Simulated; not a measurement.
# Mn2Cl7Rb3, a composed functional: a self-consistent calculation at fixed positions

Program: an electronic-structure code (development build), plane waves with its own PAW datasets. The cell is strained, with displaced atoms. It was generated, and needn't be a real material.

## Input

Lengths are in Å, energies in eV and positions fractional. Keys for the starting density, mixing and convergence are left out.

```yaml
crystal:
  lattice:
    - [0.045506, 4.978824, -0.0245]
    - [5.017318, 0.045506, -0.181874]
    - [2.998624, 2.575102, -12.984917]
  atoms:
    - { symbol: Mn, position: [0.380201, 0.397955, 0.20518] }
    - { symbol: Mn, position: [0.612515, 0.592312, 0.798806] }
    - { symbol: Cl, position: [0.584015, 0.082203, 0.808073] }
    - { symbol: Cl, position: [0.094303, 0.58813, 0.79782] }
    - { symbol: Cl, position: [0.415003, 0.903862, 0.194058] }
    - { symbol: Cl, position: [0.892408, 0.417168, 0.204123] }
    - { symbol: Cl, position: [0.294373, 0.29674, 0.409151] }
    - { symbol: Cl, position: [0.71391, 0.710605, 0.585404] }
    - { symbol: Cl, position: [0.496205, 0.503055, 0.998271] }
    - { symbol: Rb, position: [0.991377, 0.000371, 0.997929] }
    - { symbol: Rb, position: [0.17618, 0.192018, 0.642942] }
    - { symbol: Rb, position: [0.83465, 0.823731, 0.352891] }
kpoints:
  mp_grid: { grid: [4, 4, 2], shift: [0.5, 0.5, 0.5] }
magnetization:
  spin_polarized: false
scf:
  occupations: { method: cold, width: 0.1561 }
  lower_state_search: "off"
hamiltonian:
  pseudopotentials: { kind: paw }
  xc:
    exchange: { pbe: { weight: 1.0, kappa: 0.908, mu: 0.2505 } }
    correlation: { pbe: { weight: 1.0, beta: 0.0633 } }
basis:
  ecutwfc: 420
```

## Result

- Free energy: -25309.9074 eV per cell, -2109.1590 eV per atom (its zero depends on the PAW datasets)
- Energy extrapolated to zero smearing: -25309.9008 eV per cell
- Valence electrons: 106
- k-points at the start of the run: 16
- Spin: not polarised

Electrons near each atom are the smooth valence density's integral over a sphere (radii in Å: Mn 1.40, Cl 1.28, Rb 1.40). The spheres may overlap, only waves up to 11 Å⁻¹ are summed, and the values aren't ionic charges.

| Atom | Electrons |
|---|---|
| Mn 1 | 13.99 |
| Mn 2 | 14.00 |
| Cl 3 | 6.24 |
| Cl 4 | 6.25 |
| Cl 5 | 6.24 |
| Cl 6 | 6.25 |
| Cl 7 | 6.19 |
| Cl 8 | 6.18 |
| Cl 9 | 6.21 |
| Rb 10 | 7.45 |
| Rb 11 | 7.47 |
| Rb 12 | 7.48 |

Long-wave Fourier components of the smooth valence density, as the integral over the cell of the density times exp(-iG·r), in electrons:

| h k l | d, Å | Re | Im |
|---|---|---|---|
| 0 0 1 | 12.856 | 10.4 | -0.31 |
| 0 0 2 | 6.428 | -26.5 | 1.22 |
| 0 1 1 | 4.983 | -15.4 | 0.04 |
| 1 0 1 | 4.895 | -18.6 | 0.27 |
| 1 0 0 | 4.879 | -15.2 | 0.01 |
| 0 1 0 | 4.849 | -17.7 | -0.16 |
| 0 1 2 | 4.466 | 7.09 | 0.33 |
| 1 0 2 | 4.321 | 2.88 | 0.25 |
| 1 0 -1 | 4.288 | 5.18 | 0.62 |
| 0 0 3 | 4.285 | -12.7 | 1.92 |
| 0 1 -1 | 4.193 | 4.82 | 0.66 |
| 0 1 3 | 3.724 | 22.2 | -0.90 |
| 1 0 3 | 3.593 | 22.6 | -0.66 |
| 1 1 1 | 3.562 | 33.4 | -0.19 |

This state isn't known to be the ground state. Spin polarisation was switched off, and a magnetic state may lie much lower.
